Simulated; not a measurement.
# FeP2, PBEsol +U with spin-orbit coupling: a self-consistent calculation at fixed positions

Program: an electronic-structure code (development build), plane waves with its own PAW datasets. The cell is a known structure type with other elements put in, then strained and with its atoms displaced. It was generated, and needn't be a real material.

## Input

Lengths are in Å, energies in eV and positions fractional. Keys for the starting density, mixing and convergence are left out.

```yaml
crystal:
  lattice:
    - [3.320008, 0.003444, 0.026414]
    - [-1.657021, 2.852226, -0.098706]
    - [0.040865, -2.062797, 5.3279]
  atoms:
    - { symbol: Fe, position: [0.992997, 0.983222, 0.98088], spin: 4, spin_axis: [0.99997, 0.00104, 0.00796] }
    - { symbol: P, position: [0.584587, 0.156947, 0.749909] }
    - { symbol: P, position: [0.416377, 0.817946, 0.249026] }
kpoints:
  mp_grid: { grid: [6, 7, 4], shift: [0.5, 0.5, 0.5] }
magnetization:
  noncollinear: true
  spin_orbit: true
scf:
  occupations: { method: fermi_dirac }
hamiltonian:
  pseudopotentials: { kind: paw_fr }
  xc: pbesol
  hubbard:
    projectors: all-electron-ortho-atomic
    sites: [{ species: Fe, l: d, u_eff: 5.36 }]
basis:
  ecutwfc: 420
```

## Result

- Free energy: -5925.0395 eV per cell, -1975.0132 eV per atom (its zero depends on the PAW datasets)
- Energy extrapolated to zero smearing: -5925.0153 eV per cell
- Valence electrons: 26
- k-points at the start of the run: 168
- Spin: spinor wavefunctions
- Total spin moment of the cell: about (0.5, -0.2, -2.3) μB

Electrons near each atom are the smooth valence density's integral over a sphere (radii in Å: Fe 1.40, P 1.39). The spheres may overlap, only waves up to 11 Å⁻¹ are summed, and the values aren't ionic charges. The spin moments are the program's own, under a smooth weight round each atom that overlaps its neighbours', so an atom can show some of a neighbour's spin and they needn't add up to the total.

| Atom | Electrons | Spin moment (x, y, z), μB |
|---|---|---|
| Fe 1 | 16.20 | 0.50, -0.19, -2.35 |
| P 2 | 4.59 | -0.01, 0.00, 0.03 |
| P 3 | 4.40 | -0.01, 0.00, 0.04 |

Eigenvalues of the Hubbard occupation matrices (spin and orbital together):

- Fe 1 3d: 0.08 0.11 0.42 0.53 0.85 0.88 0.90 0.97 0.98 0.98

Long-wave Fourier components of the smooth valence density, as its integral over the cell times exp(-iG·r), in electrons:

| h k l | d, Å | Re | Im |
|---|---|---|---|
| 0 0 1 | 5.263 | 14.1 | 1.70 |
| 0 1 -1 | 2.835 | 8.44 | -0.37 |
| 1 0 0 | 2.818 | 8.46 | 0.50 |
| 1 -1 0 | 2.797 | 8.51 | -0.48 |
| 1 -1 1 | 2.732 | 12.1 | 0.53 |
| 1 0 -1 | 2.713 | 12.0 | -0.82 |
| 0 0 2 | 2.632 | 7.74 | 2.51 |
| 0 1 0 | 2.631 | 11.6 | 1.18 |
| 0 1 -2 | 2.380 | 8.75 | -1.38 |
| 1 0 1 | 2.305 | 8.54 | 1.55 |
| 1 -1 -1 | 2.271 | 8.54 | -1.64 |
| 1 -1 2 | 2.170 | 9.82 | 1.54 |
| 1 0 -2 | 2.142 | 9.68 | -1.77 |
| 0 1 1 | 2.055 | 9.03 | 1.99 |

This state isn't known to be the ground state.
